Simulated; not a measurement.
# Cr6Ga2, PBE: a self-consistent calculation at fixed positions

Program: an electronic-structure code (development build), plane waves with its own PAW datasets. The cell is disordered. It was generated, and needn't be a real material.

## Input

Lengths are in Å, energies in eV and positions fractional. Keys for the starting density, mixing and convergence are left out.

```yaml
crystal:
  lattice:
    - [5.130794, -0.5389, -0.790958]
    - [-0.137326, 4.513197, 0.787578]
    - [0.529618, -0.84028, 4.677352]
  atoms:
    - { symbol: Cr, position: [0.250987, 0.018843, 0.605259] }
    - { symbol: Cr, position: [0.860526, 0.538649, 0.093237] }
    - { symbol: Cr, position: [0.584848, 0.462019, 0.517091] }
    - { symbol: Cr, position: [0.385538, 0.56903, 0.971482] }
    - { symbol: Cr, position: [0.803194, 0.977221, 0.387427] }
    - { symbol: Cr, position: [0.677275, 0.04586, 0.883209] }
    - { symbol: Ga, position: [0.029093, 0.439932, 0.64446] }
    - { symbol: Ga, position: [0.174801, 0.982056, 0.09842] }
kpoints:
  mp_grid: { grid: [4, 4, 4], shift: [0.0, 0.0, 0.0] }
magnetization:
  spin_polarized: false
scf:
  occupations: { method: fermi_dirac }
  lower_state_search: "off"
hamiltonian:
  pseudopotentials: { kind: paw }
  xc: pbe
basis:
  ecutwfc: 420
```

## Result

- Free energy: -27827.8598 eV per cell, -3478.4825 eV per atom (its zero depends on the PAW datasets)
- Energy extrapolated to zero smearing: -27827.6697 eV per cell
- Valence electrons: 110
- k-points at the start of the run: 36
- Spin: not polarised

Electrons near each atom are the smooth valence density's integral over a sphere (radii in Å: Cr 1.40, Ga 1.40). The spheres may overlap, only waves up to 11 Å⁻¹ are summed, and the values aren't ionic charges.

| Atom | Electrons |
|---|---|
| Cr 1 | 13.59 |
| Cr 2 | 13.63 |
| Cr 3 | 13.50 |
| Cr 4 | 13.52 |
| Cr 5 | 13.64 |
| Cr 6 | 13.54 |
| Ga 7 | 12.60 |
| Ga 8 | 12.55 |

Long-wave Fourier components of the smooth valence density, as its integral over the cell times exp(-iG·r), in electrons:

| h k l | d, Å | Re | Im |
|---|---|---|---|
| 1 0 0 | 5.153 | 3.05 | 5.53 |
| 0 0 1 | 4.780 | 2.38 | 6.65 |
| 0 1 0 | 4.526 | 1.77 | -0.88 |
| 1 -1 0 | 3.702 | 1.18 | -4.68 |
| 1 0 -1 | 3.545 | -9.50 | 2.60 |
| 1 0 1 | 3.465 | 6.31 | -9.94 |
| 0 1 -1 | 3.306 | -10.2 | 13.2 |
| 0 1 1 | 3.268 | 5.42 | 5.50 |
| 1 1 0 | 3.163 | 5.77 | -6.05 |
| 1 -1 -1 | 2.936 | -0.10 | 14.6 |
| 1 -1 1 | 2.917 | -15.3 | -6.53 |
| 1 1 -1 | 2.665 | 2.43 | 8.28 |
| 1 1 1 | 2.611 | 0.95 | -3.32 |
| 2 0 0 | 2.576 | -13.6 | -1.88 |

This state isn't known to be the ground state.
